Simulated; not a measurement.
# TlCs2F6Bi, PBE0: a self-consistent calculation at fixed positions

Program: an electronic-structure code (development build), plane waves with its own PAW datasets. The cell is strained, with displaced atoms. It was generated, and needn't be a real material.

## Input

Lengths are in Å, energies in eV and positions fractional. Keys for the starting density, mixing and convergence are left out.

```yaml
crystal:
  lattice:
    - [0.005216, 4.899215, 4.857908]
    - [4.916589, 0.033277, 4.829847]
    - [4.937396, 4.89196, 0.01247]
  atoms:
    - { symbol: Tl, position: [0.531338, 0.427817, 0.532473] }
    - { symbol: Cs, position: [0.247006, 0.248542, 0.255773] }
    - { symbol: Cs, position: [0.791983, 0.728473, 0.727744] }
    - { symbol: F, position: [0.78149, 0.248308, 0.219044] }
    - { symbol: F, position: [0.269276, 0.768873, 0.19385] }
    - { symbol: F, position: [0.204302, 0.789194, 0.748846] }
    - { symbol: F, position: [0.768705, 0.247235, 0.745534] }
    - { symbol: F, position: [0.234478, 0.282082, 0.734378] }
    - { symbol: F, position: [0.767813, 0.776184, 0.240237] }
    - { symbol: Bi, position: [0.083591, 0.971754, 0.967482] }
kpoints:
  mp_grid: { grid: [2, 2, 2], shift: [0, 0, 0] }
magnetization:
  spin_polarized: false
scf:
  occupations: { method: cold, width: 0.0163 }
hamiltonian:
  pseudopotentials: { kind: paw }
  xc: pbe0
basis:
  ecutwfc: 420
```

## Result

The hybrid ran on the mesh above. Its free energy and density were then corrected to a 3×3×3 mesh, by adding the change that a PBE run showed between the two meshes.

- Free energy: -40046.3162 eV per cell, -4004.6316 eV per atom (its zero depends on the PAW datasets)
- Valence electrons: 88
- k-points at the start of the run: 8
- Spin: not polarised

Electrons near each atom are the smooth valence density's integral over a sphere (radii in Å: Tl 1.40, Cs 1.40, F 0.96, Bi 1.40). The spheres may overlap, only waves up to 11 Å⁻¹ are summed, and the values aren't ionic charges.

| Atom | Electrons |
|---|---|
| Tl 1 | 11.28 |
| Cs 2 | 6.68 |
| Cs 3 | 6.68 |
| F 4 | 6.69 |
| F 5 | 6.76 |
| F 6 | 6.75 |
| F 7 | 6.72 |
| F 8 | 6.74 |
| F 9 | 6.67 |
| Bi 10 | 12.68 |

Long-wave Fourier components of the smooth valence density, as its integral over the cell times exp(-iG·r), in electrons:

| h k l | d, Å | Re | Im |
|---|---|---|---|
| 1 1 1 | 5.654 | 3.60 | -2.28 |
| 1 0 0 | 5.647 | 6.24 | -3.60 |
| 0 0 1 | 5.635 | 3.22 | 4.82 |
| 0 1 0 | 5.603 | 3.64 | -2.85 |
| 0 1 1 | 4.924 | 22.0 | 5.76 |
| 1 0 1 | 4.879 | 21.4 | -4.50 |
| 1 1 0 | 4.838 | 21.8 | -1.40 |
| 1 1 2 | 3.475 | 13.2 | -4.55 |
| 1 -1 0 | 3.457 | 9.47 | -10.8 |
| 1 0 -1 | 3.457 | 10.1 | -9.05 |
| 2 1 1 | 3.450 | 10.5 | -4.14 |
| 1 2 1 | 3.445 | 12.2 | 8.75 |
| 0 1 -1 | 3.421 | 11.6 | 7.87 |
| 0 1 2 | 2.967 | -0.04 | 4.87 |

This state isn't known to be the ground state.
